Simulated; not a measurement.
# Sr2Mg2F8, r2SCAN: a self-consistent calculation at fixed positions

Program: an electronic-structure code (development build), plane waves with its own PAW datasets. The cell is a known structure type with other elements put in, at an estimated volume. It was generated, and needn't be a real material.

## Input

Lengths are in Å, energies in eV and positions fractional. Keys for the starting density, mixing and convergence are left out.

```yaml
crystal:
  lattice:
    - [4.086121, 0.0, 0.0]
    - [2.043061, -7.173578, 0.0]
    - [0.0, 0.0, -5.765121]
  atoms:
    - { symbol: Sr, position: [0.85147, 0.29706, 0.4637] }
    - { symbol: Sr, position: [0.14853, 0.70294, 0.9637] }
    - { symbol: Mg, position: [0.4135, 0.173, 0.0] }
    - { symbol: Mg, position: [0.5865, 0.827, 0.5] }
    - { symbol: F, position: [0.3064, 0.3872, 0.197] }
    - { symbol: F, position: [0.6936, 0.6128, 0.697] }
    - { symbol: F, position: [0.3344, 0.3312, 0.7394] }
    - { symbol: F, position: [0.6656, 0.6688, 0.2394] }
    - { symbol: F, position: [0.4727, 0.0546, 0.3082] }
    - { symbol: F, position: [0.5273, 0.9454, 0.8082] }
    - { symbol: F, position: [0.9219, 0.1562, 0.0101] }
    - { symbol: F, position: [0.0781, 0.8438, 0.5101] }
kpoints:
  mp_grid: { grid: [5, 3, 3], shift: [0.0, 0.5, 0.5] }
magnetization:
  spin_polarized: false
scf:
  occupations: { method: gaussian, width: 0.0504 }
  lower_state_search: "off"
hamiltonian:
  pseudopotentials: { kind: paw }
  xc: r2scan
basis:
  ecutwfc: 500
```

## Result

- Free energy: -17465.5650 eV per cell, -1455.4637 eV per atom (its zero depends on the PAW datasets)
- Energy extrapolated to zero smearing: -17465.5650 eV per cell
- Valence electrons: 96
- k-points at the start of the run: 16
- Spin: not polarised

Electrons near each atom are the smooth valence density's integral over a sphere (radii in Å: Sr 1.40, Mg 1.40, F 0.96). The spheres may overlap, only waves up to 11 Å⁻¹ are summed, and the values aren't ionic charges.

| Atom | Electrons |
|---|---|
| Sr 1 | 7.91 |
| Sr 2 | 7.91 |
| Mg 3 | 10.13 |
| Mg 4 | 10.13 |
| F 5 | 6.78 |
| F 6 | 6.78 |
| F 7 | 6.77 |
| F 8 | 6.77 |
| F 9 | 6.79 |
| F 10 | 6.79 |
| F 11 | 6.76 |
| F 12 | 6.76 |

Long-wave Fourier components of the smooth valence density, as its integral over the cell times exp(-iG·r), in electrons:

| h k l | d, Å | Re | Im |
|---|---|---|---|
| 0 1 0 | 7.174 | 6.98 | 0.00 |
| 0 1 1 | 4.494 | -4.30 | -13.3 |
| 0 1 -1 | 4.494 | 4.30 | -13.3 |
| 1 0 0 | 3.930 | -18.2 | 0.00 |
| 1 1 0 | 3.930 | -18.2 | 0.00 |
| 0 2 0 | 3.587 | -17.6 | 0.00 |
| 1 0 1 | 3.247 | 0.04 | -12.2 |
| 1 0 -1 | 3.247 | -0.04 | -12.2 |
| 1 1 1 | 3.247 | -0.04 | 12.2 |
| 1 1 -1 | 3.247 | 0.04 | 12.2 |
| 1 -1 0 | 3.107 | 4.31 | 0.00 |
| 1 2 0 | 3.107 | 4.31 | 0.00 |
| 0 2 1 | 3.046 | -5.21 | -21.7 |
| 0 2 -1 | 3.046 | 5.21 | -21.7 |

This state isn't known to be the ground state.
